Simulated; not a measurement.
# O8Sb4Rb4, a composed functional: a self-consistent calculation at fixed positions

Program: an electronic-structure code (development build), plane waves with its own PAW datasets. The cell is a known structure type with other elements put in, then strained and with its atoms displaced. It was generated, and needn't be a real material.

## Input

Lengths are in Å, energies in eV and positions fractional. Keys for the starting density, mixing and convergence are left out.

```yaml
crystal:
  lattice:
    - [7.560292, 0.007389, 0.052406]
    - [0.007849, 8.191466, -0.067611]
    - [0.038861, -0.047194, 5.677865]
  atoms:
    - { symbol: O, position: [0.260564, 0.039457, 0.245821] }
    - { symbol: O, position: [0.723448, 0.96879, 0.756389] }
    - { symbol: O, position: [0.273995, 0.430919, 0.776368] }
    - { symbol: O, position: [0.73754, 0.533947, 0.250973] }
    - { symbol: Sb, position: [0.135662, 0.863691, 0.267964] }
    - { symbol: Sb, position: [0.877961, 0.148978, 0.761895] }
    - { symbol: Sb, position: [0.163924, 0.64792, 0.748255] }
    - { symbol: Sb, position: [0.860819, 0.366123, 0.241429] }
    - { symbol: Rb, position: [0.374701, 0.41205, 0.247748] }
    - { symbol: Rb, position: [0.64587, 0.605922, 0.742927] }
    - { symbol: Rb, position: [0.35454, 0.095926, 0.74429] }
    - { symbol: Rb, position: [0.643704, 0.918778, 0.267369] }
    - { symbol: O, position: [0.28376, 0.745869, 0.026583] }
    - { symbol: O, position: [0.745046, 0.235986, 0.492862] }
    - { symbol: O, position: [0.702854, 0.258014, 0.977329] }
    - { symbol: O, position: [0.264917, 0.762123, 0.492258] }
kpoints:
  mp_grid: { grid: [3, 3, 3], shift: [0.0, 0.0, 0.5] }
magnetization:
  spin_polarized: false
scf:
  occupations: { method: fermi_dirac }
  lower_state_search: "off"
hamiltonian:
  pseudopotentials: { kind: paw }
  xc: { exchange: r2scan, correlation: pbesol }
basis:
  ecutwfc: 500
```

## Result

- Free energy: -43734.1629 eV per cell, -2733.3852 eV per atom (its zero depends on the PAW datasets)
- Energy extrapolated to zero smearing: -43734.1629 eV per cell
- Valence electrons: 144
- k-points at the start of the run: 14
- Spin: not polarised

Electrons near each atom are the smooth valence density's integral over a sphere (radii in Å: O 0.95, Sb 1.40, Rb 1.40). The spheres may overlap, only waves up to 11 Å⁻¹ are summed, and the values aren't ionic charges.

| Atom | Electrons |
|---|---|
| O 1 | 5.86 |
| O 2 | 5.72 |
| O 3 | 5.65 |
| O 4 | 5.95 |
| Sb 5 | 14.25 |
| Sb 6 | 13.58 |
| Sb 7 | 13.56 |
| Sb 8 | 14.13 |
| Rb 9 | 7.48 |
| Rb 10 | 7.47 |
| Rb 11 | 7.48 |
| Rb 12 | 7.48 |
| O 13 | 5.78 |
| O 14 | 5.79 |
| O 15 | 5.72 |
| O 16 | 5.94 |

Long-wave Fourier components of the smooth valence density, as the integral over the cell of the density times exp(-iG·r), in electrons:

| h k l | d, Å | Re | Im |
|---|---|---|---|
| 0 1 0 | 8.191 | 1.19 | -1.43 |
| 1 0 0 | 7.560 | 8.04 | -1.46 |
| 0 0 1 | 5.677 | 0.14 | -0.65 |
| 1 1 0 | 5.561 | 35.2 | -2.53 |
| 1 -1 0 | 5.549 | -31.8 | -0.10 |
| 0 1 -1 | 4.702 | -5.39 | -3.76 |
| 0 1 1 | 4.630 | -0.78 | -2.35 |
| 1 0 1 | 4.570 | -0.65 | -0.56 |
| 1 0 -1 | 4.510 | -2.24 | 1.48 |
| 0 2 0 | 4.095 | -3.09 | 1.43 |
| 1 -1 1 | 4.011 | -27.4 | 3.40 |
| 1 1 -1 | 3.975 | 24.1 | 1.58 |
| 1 1 1 | 3.970 | -24.4 | -0.03 |
| 1 -1 -1 | 3.927 | 28.3 | -0.23 |

This state isn't known to be the ground state.
